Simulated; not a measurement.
# Cd5Ru10Bi10, r2SCAN: a self-consistent calculation at fixed positions

Program: an electronic-structure code (development build), plane waves with its own PAW datasets. The cell is a slab in vacuum. It was generated, and needn't be a real material.

## Input

Lengths are in Å, energies in eV and positions fractional. Keys for the starting density, mixing and convergence are left out.

```yaml
crystal:
  lattice:
    - [6.299777, 0.0, 0.0]
    - [0.203477, -4.332891, 0.0]
    - [0.0, 0.0, 46.25242285]
  atoms:
    - { symbol: Cd, position: [0.921363, 0.919949, 0.21768181] }
    - { symbol: Cd, position: [0.926292, 0.000124, 0.36209773] }
    - { symbol: Cd, position: [0.85497, 0.959906, 0.50291449] }
    - { symbol: Cd, position: [0.804208, 0.064334, 0.64385846] }
    - { symbol: Cd, position: [0.738204, 0.002571, 0.7820416] }
    - { symbol: Ru, position: [0.691063, 0.978603, 0.25471994] }
    - { symbol: Ru, position: [0.634422, 0.004646, 0.39478973] }
    - { symbol: Ru, position: [0.608797, 0.987264, 0.53679824] }
    - { symbol: Ru, position: [0.497983, 0.021371, 0.67304436] }
    - { symbol: Ru, position: [0.469127, 0.98387, 0.81622584] }
    - { symbol: Ru, position: [0.237955, 0.016369, 0.18377416] }
    - { symbol: Ru, position: [0.17509, 0.982199, 0.32605329] }
    - { symbol: Ru, position: [0.137335, 0.940971, 0.46461035] }
    - { symbol: Ru, position: [0.039655, 0.987192, 0.60074207] }
    - { symbol: Ru, position: [0.012454, 0.059664, 0.73970889] }
    - { symbol: Bi, position: [0.217753, 0.482704, 0.25175849] }
    - { symbol: Bi, position: [0.114189, 0.503889, 0.39115045] }
    - { symbol: Bi, position: [0.052197, 0.508772, 0.53301811] }
    - { symbol: Bi, position: [0.013411, 0.507473, 0.6688519] }
    - { symbol: Bi, position: [0.988056, 0.479522, 0.81274621] }
    - { symbol: Bi, position: [0.787772, 0.502955, 0.19228799] }
    - { symbol: Bi, position: [0.687997, 0.503516, 0.32678661] }
    - { symbol: Bi, position: [0.65883, 0.537697, 0.46841267] }
    - { symbol: Bi, position: [0.548309, 0.561124, 0.60729327] }
    - { symbol: Bi, position: [0.482394, 0.509933, 0.74906873] }
kpoints:
  mp_grid: { grid: [3, 4, 1], shift: [0.0, 0.5, 0.0] }
magnetization:
  spin_polarized: false
scf:
  occupations: { method: gaussian, width: 0.0154 }
  lower_state_search: "off"
hamiltonian:
  pseudopotentials: { kind: paw }
  xc: r2scan
efield:
  axis: 3
  dipole_correction: true
basis:
  ecutwfc: 500
```

## Result

- Free energy: -224295.0622 eV per cell, -8971.8025 eV per atom (its zero depends on the PAW datasets)
- Energy extrapolated to zero smearing: -224295.0588 eV per cell
- Valence electrons: 410
- k-points at the start of the run: 6
- Spin: not polarised

Electrons near each atom are the smooth valence density's integral over a sphere (radii in Å: Cd 1.40, Ru 1.40, Bi 1.40). The spheres may overlap, only waves up to 11 Å⁻¹ are summed, and the values aren't ionic charges.

| Atom | Electrons |
|---|---|
| Cd 1 | 19.44 |
| Cd 2 | 19.32 |
| Cd 3 | 19.39 |
| Cd 4 | 19.17 |
| Cd 5 | 19.06 |
| Ru 6 | 14.81 |
| Ru 7 | 14.69 |
| Ru 8 | 14.88 |
| Ru 9 | 14.70 |
| Ru 10 | 14.76 |
| Ru 11 | 14.63 |
| Ru 12 | 14.77 |
| Ru 13 | 14.63 |
| Ru 14 | 14.62 |
| Ru 15 | 14.55 |
| Bi 16 | 12.57 |
| Bi 17 | 12.67 |
| Bi 18 | 12.67 |
| Bi 19 | 12.70 |
| Bi 20 | 12.63 |
| Bi 21 | 12.88 |
| Bi 22 | 12.59 |
| Bi 23 | 12.64 |
| Bi 24 | 12.57 |
| Bi 25 | 12.58 |

Long-wave Fourier components of the smooth valence density, as its integral over the cell times exp(-iG·r), in electrons:

| h k l | d, Å | Re | Im |
|---|---|---|---|
| 0 0 1 | 46.252 | -153 | 0.21 |
| 0 0 2 | 23.126 | -92.3 | -1.50 |
| 0 0 3 | 15.418 | -22.0 | 3.33 |
| 0 0 4 | 11.563 | 32.3 | -0.35 |
| 0 0 5 | 9.251 | 60.5 | 0.12 |
| 0 0 6 | 7.709 | 44.7 | -8.70 |
| 0 0 7 | 6.607 | -112 | 8.94 |
| 1 0 0 | 6.293 | 54.8 | 65.8 |
| 1 0 1 | 6.235 | -40.9 | -60.9 |
| 1 0 -1 | 6.235 | -13.9 | -4.29 |
| 1 0 2 | 6.072 | 1.52 | -6.55 |
| 1 0 -2 | 6.072 | -7.55 | -5.23 |
| 1 0 3 | 5.826 | -5.37 | 0.89 |
| 1 0 -3 | 5.826 | -0.48 | -15.4 |

This state isn't known to be the ground state.
